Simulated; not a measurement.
# Cl8Li2Ni3, PBE: a self-consistent calculation at fixed positions

Program: an electronic-structure code (development build), plane waves with its own PAW datasets. The cell is a known structure type with other elements put in, at an estimated volume. It was generated, and needn't be a real material.

## Input

Lengths are in Å, energies in eV and positions fractional. Keys for the starting density, mixing and convergence are left out.

```yaml
crystal:
  lattice:
    - [3.56372329, 6.17255007, 0.0]
    - [-3.56372329, 6.17255007, 0.0]
    - [0.0, -4.11503371, 6.3032725]
  atoms:
    - { symbol: Cl, position: [0.10064, 0.57897, 0.78025], spin: 0.0 }
    - { symbol: Cl, position: [0.10064, 0.10064, 0.78025], spin: 0.0 }
    - { symbol: Cl, position: [0.57897, 0.10064, 0.78025], spin: 0.0 }
    - { symbol: Cl, position: [0.89936, 0.42103, 0.21975], spin: 0.0 }
    - { symbol: Cl, position: [0.42103, 0.89936, 0.21975], spin: 0.0 }
    - { symbol: Cl, position: [0.89936, 0.89936, 0.21975], spin: 0.0 }
    - { symbol: Li, position: [0.15772, 0.15772, 0.47316], spin: 0.0 }
    - { symbol: Li, position: [0.84228, 0.84228, 0.52684], spin: 0.0 }
    - { symbol: Cl, position: [0.40525, 0.40525, 0.21575], spin: 0.0 }
    - { symbol: Cl, position: [0.59475, 0.59475, 0.78425], spin: 0.0 }
    - { symbol: Ni, position: [0.5, 0.5, 0.0], spin: 2.0 }
    - { symbol: Ni, position: [0.0, 0.5, 0.0], spin: 2.0 }
    - { symbol: Ni, position: [0.5, 0.0, 0.0], spin: 2.0 }
kpoints:
  mp_grid: { grid: [3, 3, 3], shift: [0.0, 0.0, 0.0] }
magnetization:
  spin_polarized: true
scf:
  occupations: { method: methfessel_paxton, width: 0.073 }
hamiltonian:
  pseudopotentials: { kind: paw }
  xc: pbe
basis:
  ecutwfc: 420
```

## Result

- Free energy: -26576.8922 eV per cell, -2044.3763 eV per atom (its zero depends on the PAW datasets)
- Energy extrapolated to zero smearing: -26576.8922 eV per cell
- Valence electrons: 116
- k-points at the start of the run: 6
- Spin: collinear
- Total spin moment of the cell: about 6.0 μB

Electrons near each atom are the smooth valence density's integral over a sphere (radii in Å: Cl 1.28, Li 1.40, Ni 1.38). The spheres may overlap, only waves up to 11 Å⁻¹ are summed, and the values aren't ionic charges. The spin moments are the program's own, from other spheres that don't overlap.

| Atom | Electrons | Spin moment, μB |
|---|---|---|
| Cl 1 | 6.23 | 0.13 |
| Cl 2 | 6.23 | 0.13 |
| Cl 3 | 6.23 | 0.13 |
| Cl 4 | 6.23 | 0.13 |
| Cl 5 | 6.23 | 0.13 |
| Cl 6 | 6.23 | 0.13 |
| Li 7 | 2.36 | 0.01 |
| Li 8 | 2.36 | 0.01 |
| Cl 9 | 6.20 | 0.20 |
| Cl 10 | 6.20 | 0.20 |
| Ni 11 | 17.18 | 1.51 |
| Ni 12 | 17.18 | 1.51 |
| Ni 13 | 17.18 | 1.51 |

Long-wave Fourier components of the smooth valence density, as its integral over the cell times exp(-iG·r), in electrons:

| h k l | d, Å | Re | Im |
|---|---|---|---|
| 0 0 1 | 6.303 | 54.4 | 0.00 |
| 1 1 -1 | 5.868 | -14.8 | 0.00 |
| 0 1 0 | 5.868 | -14.8 | 0.00 |
| 1 0 0 | 5.868 | -14.8 | 0.00 |
| 1 1 0 | 5.169 | -19.9 | 0.00 |
| 0 1 -1 | 5.169 | -19.9 | 0.00 |
| 1 0 -1 | 5.169 | -19.9 | 0.00 |
| 1 1 -2 | 3.753 | -16.3 | 0.00 |
| 0 1 1 | 3.753 | -16.3 | 0.00 |
| 1 0 1 | 3.753 | -16.3 | 0.00 |
| 1 2 -1 | 3.564 | -10.3 | 0.00 |
| 2 1 -1 | 3.564 | -10.3 | 0.00 |
| 1 -1 0 | 3.564 | -10.3 | 0.00 |
| 1 1 1 | 3.225 | -12.6 | 0.00 |

This state isn't known to be the ground state.
